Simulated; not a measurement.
# V2F6, a composed functional: a self-consistent calculation at fixed positions

Program: an electronic-structure code (development build), plane waves with its own PAW datasets. The cell is a slab in vacuum. It was generated, and needn't be a real material.

## Input

Lengths are in Å, energies in eV and positions fractional. Keys for the starting density, mixing and convergence are left out.

```yaml
crystal:
  lattice:
    - [5.085139, 0.0, 0.0]
    - [2.486573, -4.345494, 0.0]
    - [0.0, 0.0, 20.18632132]
  atoms:
    - { symbol: V, position: [0.966966, 0.951831, 0.42107722], spin: 2.0 }
    - { symbol: V, position: [0.31068, 0.292668, 0.52788639], spin: -2.0 }
    - { symbol: F, position: [0.396796, 0.953724, 0.57892278], spin: 0.0 }
    - { symbol: F, position: [0.985392, 0.575155, 0.57587278], spin: 0.0 }
    - { symbol: F, position: [0.59106, 0.353865, 0.57235265], spin: 0.0 }
    - { symbol: F, position: [0.25366, 0.617201, 0.46804142], spin: 0.0 }
    - { symbol: F, position: [0.641418, 0.009122, 0.47067882], spin: 0.0 }
    - { symbol: F, position: [0.03134, 0.228886, 0.47021661], spin: 0.0 }
kpoints:
  mp_grid: { grid: [4, 4, 1], shift: [0.5, 0.0, 0.0] }
magnetization:
  spin_polarized: true
scf:
  occupations: { method: fermi_dirac }
hamiltonian:
  pseudopotentials: { kind: paw }
  xc: { exchange: r2scan, correlation: pbe }
efield:
  axis: 3
  dipole_correction: true
basis:
  ecutwfc: 500
```

## Result

- Free energy: -10695.1970 eV per cell, -1336.8996 eV per atom (its zero depends on the PAW datasets)
- Energy extrapolated to zero smearing: -10695.1820 eV per cell
- Valence electrons: 68
- k-points at the start of the run: 8
- Spin: collinear
- Total spin moment of the cell: about 2.1 μB

Electrons near each atom are the smooth valence density's integral over a sphere (radii in Å: V 1.40, F 0.96). The spheres may overlap, only waves up to 11 Å⁻¹ are summed, and the values aren't ionic charges. The spin moments are the program's own, from other spheres that don't overlap.

| Atom | Electrons | Spin moment, μB |
|---|---|---|
| V 1 | 12.72 | 1.86 |
| V 2 | 13.29 | -0.77 |
| F 3 | 6.67 | 0.02 |
| F 4 | 6.67 | 0.03 |
| F 5 | 6.68 | 0.00 |
| F 6 | 6.83 | 0.01 |
| F 7 | 6.83 | 0.01 |
| F 8 | 6.81 | 0.01 |

Long-wave Fourier components of the smooth valence density, as its integral over the cell times exp(-iG·r), in electrons:

| h k l | d, Å | Re | Im |
|---|---|---|---|
| 0 0 1 | 20.186 | -63.0 | 1.96 |
| 0 0 2 | 10.093 | 49.3 | -3.32 |
| 0 0 3 | 6.729 | -30.6 | 3.45 |
| 0 0 4 | 5.047 | 11.5 | -1.94 |
| 1 0 0 | 4.414 | 4.26 | -9.57 |
| 1 1 0 | 4.364 | -2.39 | 13.7 |
| 0 1 0 | 4.346 | 6.09 | -9.23 |
| 1 0 1 | 4.312 | -1.46 | 1.91 |
| 1 0 -1 | 4.312 | -5.48 | 17.1 |
| 1 1 1 | 4.266 | 5.25 | -20.4 |
| 1 1 -1 | 4.266 | 0.45 | -5.48 |
| 0 1 1 | 4.248 | -2.47 | 2.61 |
| 0 1 -1 | 4.248 | -7.84 | 16.1 |
| 1 0 2 | 4.044 | -2.18 | 4.02 |

This state isn't known to be the ground state.
